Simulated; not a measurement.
# Zn2Rb4Se8, PBE: a self-consistent calculation at fixed positions

Program: an electronic-structure code (development build), plane waves with its own PAW datasets. The cell is a known structure type with other elements put in, then strained and with its atoms displaced. It was generated, and needn't be a real material.

## Input

Lengths are in Å, energies in eV and positions fractional. Keys for the starting density, mixing and convergence are left out.

```yaml
crystal:
  lattice:
    - [-0.035329, 5.898524, 5.840005]
    - [5.872118, -0.019264, 5.823939]
    - [5.87195, 5.88229, -0.019096]
  atoms:
    - { symbol: Zn, position: [0.99487, 0.00161, 0.003592] }
    - { symbol: Zn, position: [0.25403, 0.249249, 0.246343] }
    - { symbol: Rb, position: [0.623092, 0.622324, 0.622963] }
    - { symbol: Rb, position: [0.12193, 0.625648, 0.621996] }
    - { symbol: Rb, position: [0.63186, 0.616537, 0.124598] }
    - { symbol: Rb, position: [0.617327, 0.125714, 0.625541] }
    - { symbol: Se, position: [0.377204, 0.385323, 0.373021] }
    - { symbol: Se, position: [0.384027, 0.867749, 0.872493] }
    - { symbol: Se, position: [0.376686, 0.38274, 0.8641] }
    - { symbol: Se, position: [0.868697, 0.386618, 0.870311] }
    - { symbol: Se, position: [0.867493, 0.377788, 0.369458] }
    - { symbol: Se, position: [0.864675, 0.874816, 0.871555] }
    - { symbol: Se, position: [0.377359, 0.860526, 0.384197] }
    - { symbol: Se, position: [0.861774, 0.873949, 0.385023] }
kpoints:
  mp_grid: { grid: [3, 3, 3], shift: [0.5, 0.5, 0.5] }
magnetization:
  spin_polarized: false
scf:
  occupations: { method: fermi_dirac }
  lower_state_search: "off"
hamiltonian:
  pseudopotentials: { kind: paw }
  xc: pbe
basis:
  ecutwfc: 420
```

## Result

- Free energy: -63455.4953 eV per cell, -4532.5354 eV per atom (its zero depends on the PAW datasets)
- Energy extrapolated to zero smearing: -63455.1587 eV per cell
- Valence electrons: 188
- k-points at the start of the run: 14
- Spin: not polarised

Electrons near each atom are the smooth valence density's integral over a sphere (radii in Å: Zn 1.40, Rb 1.40, Se 1.40). The spheres may overlap, only waves up to 11 Å⁻¹ are summed, and the values aren't ionic charges.

| Atom | Electrons |
|---|---|
| Zn 1 | 11.04 |
| Zn 2 | 11.04 |
| Rb 3 | 7.70 |
| Rb 4 | 7.69 |
| Rb 5 | 7.70 |
| Rb 6 | 7.68 |
| Se 7 | 14.89 |
| Se 8 | 14.85 |
| Se 9 | 14.89 |
| Se 10 | 14.89 |
| Se 11 | 14.87 |
| Se 12 | 14.87 |
| Se 13 | 14.87 |
| Se 14 | 14.88 |

Long-wave Fourier components of the smooth valence density, as its integral over the cell times exp(-iG·r), in electrons:

| h k l | d, Å | Re | Im |
|---|---|---|---|
| 1 0 0 | 6.812 | -3.36 | 3.34 |
| 0 0 1 | 6.787 | -1.63 | 1.39 |
| 0 1 0 | 6.787 | -3.52 | 2.73 |
| 1 1 1 | 6.758 | -1.59 | -2.13 |
| 1 0 1 | 5.900 | 1.04 | 0.09 |
| 0 1 1 | 5.889 | -1.40 | -0.65 |
| 1 1 0 | 5.841 | 0.48 | 0.36 |
| 1 -1 0 | 4.181 | 19.4 | 2.46 |
| 1 0 -1 | 4.160 | 19.4 | 1.43 |
| 1 1 2 | 4.156 | 19.3 | 0.25 |
| 0 1 -1 | 4.152 | 19.5 | -1.98 |
| 2 1 1 | 4.150 | 19.5 | 0.01 |
| 1 2 1 | 4.135 | 19.5 | 1.27 |
| 2 0 1 | 3.561 | 14.9 | 16.8 |

This state isn't known to be the ground state.
